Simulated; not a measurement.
# La2Si4Al2, HSE06: a self-consistent calculation at fixed positions

Program: an electronic-structure code (development build), plane waves with its own PAW datasets. The cell is strained, with displaced atoms. It was generated, and needn't be a real material.

## Input

Lengths are in Å, energies in eV and positions fractional. Keys for the starting density, mixing and convergence are left out.

```yaml
crystal:
  lattice:
    - [2.094605, 3.612263, -0.002889]
    - [-2.118515, 3.626068, -0.06125]
    - [0.159075, -0.100934, 11.659804]
  atoms:
    - { symbol: La, position: [0.958366, 0.99744, 0.162228] }
    - { symbol: La, position: [0.956751, 0.066169, 0.819934] }
    - { symbol: Si, position: [0.289071, 0.31112, 0.015694] }
    - { symbol: Si, position: [0.701185, 0.630292, 0.004126] }
    - { symbol: Si, position: [0.325285, 0.379321, 0.355873] }
    - { symbol: Si, position: [0.628237, 0.690476, 0.640117] }
    - { symbol: Al, position: [0.313354, 0.302541, 0.582609] }
    - { symbol: Al, position: [0.639391, 0.68352, 0.427149] }
kpoints:
  mp_grid: { grid: [3, 3, 1], shift: [0, 0, 0] }
magnetization:
  spin_polarized: false
scf:
  occupations: { method: cold, width: 0.0187 }
hamiltonian:
  pseudopotentials: { kind: paw }
  xc: hse06
basis:
  ecutwfc: 420
```

## Result

The hybrid ran on the mesh above. Its free energy and density were then corrected to a 5×5×2 mesh, by adding the change that a PBE run showed between the two meshes.

- Free energy: -16133.0964 eV per cell, -2016.6371 eV per atom (its zero depends on the PAW datasets)
- Valence electrons: 44
- k-points at the start of the run: 5
- Spin: not polarised

Electrons near each atom are the smooth valence density's integral over a sphere (radii in Å: La 1.40, Si 1.40, Al 1.40). The spheres may overlap, only waves up to 11 Å⁻¹ are summed, and the values aren't ionic charges.

| Atom | Electrons |
|---|---|
| La 1 | 8.26 |
| La 2 | 8.18 |
| Si 3 | 3.66 |
| Si 4 | 3.66 |
| Si 5 | 3.37 |
| Si 6 | 3.51 |
| Al 7 | 2.12 |
| Al 8 | 2.13 |

Long-wave Fourier components of the smooth valence density, as the integral over the cell of the density times exp(-iG·r), in electrons:

| h k l | d, Å | Re | Im |
|---|---|---|---|
| 0 0 1 | 11.655 | 7.62 | 0.15 |
| 0 0 2 | 5.828 | -2.08 | -1.86 |
| 0 0 3 | 3.885 | -4.27 | -2.52 |
| 0 1 0 | 3.650 | 5.70 | -2.00 |
| 1 0 0 | 3.631 | 6.31 | 2.37 |
| 1 1 0 | 3.619 | 5.68 | 0.08 |
| 0 1 -1 | 3.516 | 4.11 | -1.93 |
| 1 0 1 | 3.481 | 4.12 | 1.55 |
| 1 1 -1 | 3.473 | 0.42 | -0.11 |
| 1 0 -1 | 3.452 | 7.23 | 1.41 |
| 0 1 1 | 3.451 | 4.88 | -1.01 |
| 1 1 1 | 3.439 | 7.62 | 0.31 |
| 0 1 -2 | 3.140 | -8.00 | 2.03 |
| 1 0 2 | 3.102 | -3.91 | -1.33 |

This state isn't known to be the ground state.
